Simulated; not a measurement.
# O, a composed functional: a self-consistent calculation at fixed positions

Program: an electronic-structure code (development build), plane waves with its own PAW datasets. The system is an isolated atom, molecule or cluster in a periodic box.

## Input

Lengths are in Å, energies in eV and positions fractional. Keys for the starting density, mixing and convergence are left out.

```yaml
crystal:
  lattice:
    - [10.625597, 0.0, 0.0]
    - [0.0, 8.83226, 0.0]
    - [0.0, 0.0, 11.973915]
  atoms:
    - { symbol: O, position: [0.375644, 0.052164, 0.474125] }
kpoints:
  mp_grid: { grid: [1, 1, 1], shift: [0.0, 0.0, 0.0] }
magnetization:
  spin_polarized: false
scf:
  occupations: { method: fermi_dirac }
  lower_state_search: "off"
hamiltonian:
  pseudopotentials: { kind: paw }
  xc: { exchange: rpbe, correlation: pbe }
basis:
  ecutwfc: 420
```

## Result

- Free energy: -562.4624 eV per cell, -562.4624 eV per atom (its zero depends on the PAW datasets)
- Energy extrapolated to zero smearing: -562.2714 eV per cell
- Valence electrons: 6
- k-points at the start of the run: 1
- Spin: not polarised

Electrons near each atom are the smooth valence density's integral over a sphere (radii in Å: O 0.95). The spheres may overlap, only waves up to 11 Å⁻¹ are summed, and the values aren't ionic charges.

| Atom | Electrons |
|---|---|
| O 1 | 5.00 |

Long-wave Fourier components of the smooth valence density, as its integral over the cell times exp(-iG·r), in electrons:

| h k l | d, Å | Re | Im |
|---|---|---|---|
| 0 0 1 | 11.974 | -5.77 | -0.95 |
| 1 0 0 | 10.626 | -4.13 | -4.09 |
| 0 1 0 | 8.832 | 5.43 | -1.84 |
| 1 0 1 | 7.948 | 3.33 | 4.59 |
| 1 0 -1 | 7.948 | 4.62 | 3.29 |
| 0 1 1 | 7.108 | -5.52 | 0.92 |
| 0 1 -1 | 7.108 | -4.94 | 2.63 |
| 1 1 0 | 6.792 | -5.00 | -2.43 |
| 1 -1 0 | 6.792 | -2.48 | -4.98 |
| 0 0 2 | 5.987 | 5.15 | 1.74 |
| 1 1 1 | 5.908 | 4.43 | 3.14 |
| 1 1 -1 | 5.908 | 5.20 | 1.56 |
| 1 -1 1 | 5.908 | 1.60 | 5.19 |
| 1 -1 -1 | 5.908 | 3.17 | 4.40 |

This state isn't known to be the ground state.
